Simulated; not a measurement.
# Bi2Ag2Eu2, LDA: a self-consistent calculation at fixed positions

Program: an electronic-structure code (development build), plane waves with its own PAW datasets. The cell is strained, with displaced atoms. It was generated, and needn't be a real material.

## Input

Lengths are in Å, energies in eV and positions fractional. Keys for the starting density, mixing and convergence are left out.

```yaml
crystal:
  lattice:
    - [4.992068, 0.032416, -0.012345]
    - [-2.467961, 4.330279, 0.038203]
    - [-0.020602, 0.061724, 8.429076]
  atoms:
    - { symbol: Bi, position: [0.330454, 0.667824, 0.253637] }
    - { symbol: Bi, position: [0.65742, 0.338777, 0.750086] }
    - { symbol: Ag, position: [0.341463, 0.668716, 0.754223] }
    - { symbol: Ag, position: [0.664181, 0.335059, 0.259226] }
    - { symbol: Eu, position: [0.997911, 0.002693, 0.995519] }
    - { symbol: Eu, position: [0.007594, 0.990323, 0.505321] }
kpoints:
  mp_grid: { grid: [4, 4, 2], shift: [0.5, 0.5, 0.0] }
magnetization:
  spin_polarized: false
scf:
  occupations: { method: fermi_dirac }
  lower_state_search: "off"
hamiltonian:
  pseudopotentials: { kind: paw }
  xc: lda
basis:
  ecutwfc: 420
```

## Result

- Free energy: -56209.2423 eV per cell, -9368.2071 eV per atom (its zero depends on the PAW datasets)
- Energy extrapolated to zero smearing: -56208.2983 eV per cell
- Valence electrons: 102
- k-points at the start of the run: 16
- Spin: not polarised

Electrons near each atom are the smooth valence density's integral over a sphere (radii in Å: Bi 1.40, Ag 1.40, Eu 1.40). The spheres may overlap, only waves up to 11 Å⁻¹ are summed, and the values aren't ionic charges.

| Atom | Electrons |
|---|---|
| Bi 1 | 12.92 |
| Bi 2 | 12.94 |
| Ag 3 | 18.05 |
| Ag 4 | 18.03 |
| Eu 5 | 14.66 |
| Eu 6 | 14.67 |

Long-wave Fourier components of the smooth valence density, as its integral over the cell times exp(-iG·r), in electrons:

| h k l | d, Å | Re | Im |
|---|---|---|---|
| 0 0 1 | 8.428 | -0.87 | 0.98 |
| 1 0 0 | 4.353 | -2.70 | -0.57 |
| 0 1 0 | 4.346 | -1.69 | 0.96 |
| 1 -1 0 | 4.304 | -0.02 | -1.50 |
| 0 0 2 | 4.214 | -27.1 | 2.95 |
| 0 1 1 | 3.886 | -7.93 | 0.62 |
| 1 0 1 | 3.872 | 8.20 | -0.53 |
| 1 0 -1 | 3.863 | -7.52 | 0.23 |
| 1 -1 -1 | 3.852 | 8.65 | 0.61 |
| 0 1 -1 | 3.840 | 8.69 | -0.69 |
| 1 -1 1 | 3.816 | -7.87 | 4.38 |
| 0 1 2 | 3.048 | 40.8 | -1.30 |
| 1 0 2 | 3.032 | 40.6 | -1.61 |
| 1 -1 -2 | 3.029 | 38.4 | 0.87 |

This state isn't known to be the ground state.
